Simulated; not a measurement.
# Ni4Au2O8, PBE +U: a self-consistent calculation at fixed positions

Program: an electronic-structure code (development build), plane waves with its own PAW datasets. The cell is a known structure type with other elements put in, then strained and with its atoms displaced. It was generated, and needn't be a real material.

## Input

Lengths are in Å, energies in eV and positions fractional. Keys for the starting density, mixing and convergence are left out.

```yaml
crystal:
  lattice:
    - [-0.008423, 4.170204, 4.165715]
    - [4.152382, -0.016511, 4.173803]
    - [4.162144, 4.188053, -0.026272]
  atoms:
    - { symbol: Ni, position: [0.508574, 0.487203, 0.505221], spin: 2.0 }
    - { symbol: Ni, position: [0.01708, 0.497669, 0.514686], spin: 2.0 }
    - { symbol: Ni, position: [0.496258, 0.507916, 0.998369], spin: 2.0 }
    - { symbol: Ni, position: [0.491579, 0.020308, 0.485475], spin: 2.0 }
    - { symbol: Au, position: [0.897909, 0.85976, 0.858167] }
    - { symbol: Au, position: [0.132049, 0.136011, 0.10957] }
    - { symbol: O, position: [0.251229, 0.263619, 0.239384] }
    - { symbol: O, position: [0.254939, 0.769227, 0.751725] }
    - { symbol: O, position: [0.244389, 0.27424, 0.750057] }
    - { symbol: O, position: [0.73664, 0.261234, 0.772644] }
    - { symbol: O, position: [0.769604, 0.231601, 0.263403] }
    - { symbol: O, position: [0.772507, 0.743038, 0.731256] }
    - { symbol: O, position: [0.261418, 0.757727, 0.227344] }
    - { symbol: O, position: [0.740171, 0.760243, 0.263896] }
kpoints:
  mp_grid: { grid: [4, 4, 4], shift: [0.0, 0.0, 0.5] }
magnetization:
  spin_polarized: true
scf:
  occupations: { method: gaussian, width: 0.0124 }
hamiltonian:
  pseudopotentials: { kind: paw }
  xc: pbe
  hubbard:
    projectors: all-electron-ortho-atomic
    sites: [{ species: Ni, l: d, u_eff: 4.37 }]
basis:
  ecutwfc: 420
```

## Result

- Free energy: -54168.3687 eV per cell, -3869.1692 eV per atom (its zero depends on the PAW datasets)
- Energy extrapolated to zero smearing: -54168.3684 eV per cell
- Valence electrons: 158
- k-points at the start of the run: 32
- Spin: collinear
- Total spin moment of the cell: about 3.9 μB

Electrons near each atom are the smooth valence density's integral over a sphere (radii in Å: Ni 1.38, Au 1.40, O 0.95). The spheres may overlap, only waves up to 11 Å⁻¹ are summed, and the values aren't ionic charges. The spin moments are the program's own, from other spheres that don't overlap.

| Atom | Electrons | Spin moment, μB |
|---|---|---|
| Ni 1 | 17.57 | 1.47 |
| Ni 2 | 17.80 | 1.43 |
| Ni 3 | 17.77 | 1.42 |
| Ni 4 | 17.68 | 1.45 |
| Au 5 | 19.10 | -0.37 |
| Au 6 | 19.53 | -0.42 |
| O 7 | 5.78 | -0.08 |
| O 8 | 5.85 | -0.08 |
| O 9 | 5.89 | -0.07 |
| O 10 | 5.69 | -0.06 |
| O 11 | 5.81 | -0.10 |
| O 12 | 5.81 | -0.09 |
| O 13 | 5.76 | -0.09 |
| O 14 | 5.64 | -0.08 |

Long-wave Fourier components of the smooth valence density, as its integral over the cell times exp(-iG·r), in electrons:

| h k l | d, Å | Re | Im |
|---|---|---|---|
| 0 0 1 | 4.844 | -9.66 | 2.84 |
| 0 1 0 | 4.829 | -11.9 | -2.36 |
| 1 0 0 | 4.817 | -8.83 | -4.18 |
| 1 1 1 | 4.804 | 10.2 | -3.23 |
| 1 0 1 | 4.187 | 1.29 | 1.95 |
| 1 1 0 | 4.183 | -0.85 | 2.90 |
| 0 1 1 | 4.161 | -2.60 | -1.94 |
| 0 1 -1 | 2.971 | 22.6 | 5.18 |
| 1 0 -1 | 2.957 | 21.9 | -7.17 |
| 1 1 2 | 2.952 | -21.6 | 0.32 |
| 1 -1 0 | 2.951 | 22.4 | -3.04 |
| 2 1 1 | 2.947 | -23.3 | -5.61 |
| 1 2 1 | 2.944 | -22.0 | 3.63 |
| 1 0 2 | 2.530 | -41.0 | -6.78 |

This state isn't known to be the ground state.
